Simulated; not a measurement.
# Pb2CoTeO6, r2SCAN +U: a self-consistent calculation at fixed positions

Program: an electronic-structure code (development build), plane waves with its own PAW datasets. The cell matches entry 2002812 of the Crystallography Open Database, at 1.003 times its volume per atom.

## Input

Lengths are in Å, energies in eV and positions fractional. Keys for the starting density, mixing and convergence are left out.

```yaml
crystal:
  lattice:
    - [-2.833581, 2.833581, 4.006085]
    - [2.833581, -2.833581, 4.006085]
    - [2.833581, 2.833581, -4.006085]
  atoms:
    - { symbol: Pb, position: [0.25, 0.75, 0.5] }
    - { symbol: Pb, position: [0.75, 0.25, 0.5] }
    - { symbol: Co, position: [0.0, 0.0, 0.0] }
    - { symbol: Te, position: [0.5, 0.5, 0.0] }
    - { symbol: O, position: [0.26145, 0.26145, 0.5229] }
    - { symbol: O, position: [0.26145, 0.73855, 0.0] }
    - { symbol: O, position: [0.73855, 0.73855, 0.4771] }
    - { symbol: O, position: [0.73855, 0.26145, 0.0] }
    - { symbol: O, position: [0.2596, 0.2596, 0.0] }
    - { symbol: O, position: [0.7404, 0.7404, 0.0] }
kpoints:
  mp_grid: { grid: [4, 4, 5], shift: [0.0, 0.0, 0.0] }
magnetization:
  spin_polarized: true
scf:
  occupations: { method: cold, width: 0.0221 }
hamiltonian:
  pseudopotentials: { kind: paw }
  xc: r2scan
  hubbard:
    projectors: all-electron-ortho-atomic
    sites: [{ species: Co, l: d, u_eff: 1.34 }]
    double_counting: amf
basis:
  ecutwfc: 500
```

## Result

- Free energy: -39376.4946 eV per cell, -3937.6495 eV per atom (its zero depends on the PAW datasets)
- Energy extrapolated to zero smearing: -39376.4946 eV per cell
- Valence electrons: 97
- k-points at the start of the run: 42 (the crystal's symmetry wasn't imposed)
- Spin: collinear
- Total spin moment of the cell: about -3.0 μB

Electrons near each atom are the smooth valence density's integral over a sphere (radii in Å: Pb 1.40, Co 1.39, Te 1.40, O 0.95). The spheres may overlap, only waves up to 11 Å⁻¹ are summed, and the values aren't ionic charges. The spin moments are the program's own, from other spheres that don't overlap.

| Atom | Electrons | Spin moment, μB |
|---|---|---|
| Pb 1 | 11.71 | 0.00 |
| Pb 2 | 11.71 | 0.00 |
| Co 3 | 16.36 | -2.59 |
| Te 4 | 15.40 | -0.02 |
| O 5 | 5.78 | -0.03 |
| O 6 | 5.78 | -0.03 |
| O 7 | 5.78 | -0.03 |
| O 8 | 5.78 | -0.03 |
| O 9 | 5.77 | -0.04 |
| O 10 | 5.77 | -0.04 |

Eigenvalues of the Hubbard occupation matrices (spin up; spin down):

- Co 3 3d: 0.06 0.10 0.11 0.99 0.99; 0.98 0.98 1.00 1.00 1.00

Long-wave Fourier components of the smooth valence density, as its integral over the cell times exp(-iG·r), in electrons:

| h k l | d, Å | Re | Im |
|---|---|---|---|
| 0 1 0 | 4.627 | 0.30 | 0.00 |
| 0 1 -1 | 4.627 | 0.29 | 0.00 |
| 1 0 0 | 4.627 | 0.29 | 0.00 |
| 1 0 -1 | 4.627 | 0.29 | 0.00 |
| 0 0 1 | 4.007 | 16.7 | 0.00 |
| 1 -1 0 | 4.007 | 16.7 | 0.00 |
| 1 1 -1 | 4.006 | 16.7 | 0.00 |
| 1 -1 1 | 2.834 | 26.1 | 0.00 |
| 1 -1 -1 | 2.834 | 26.2 | 0.00 |
| 0 2 -1 | 2.833 | 26.2 | 0.00 |
| 1 1 0 | 2.833 | 26.2 | 0.00 |
| 1 1 -2 | 2.833 | 26.1 | 0.00 |
| 2 0 -1 | 2.833 | 26.1 | 0.00 |
| 0 1 1 | 2.416 | 4.19 | 0.00 |

This state isn't known to be the ground state.
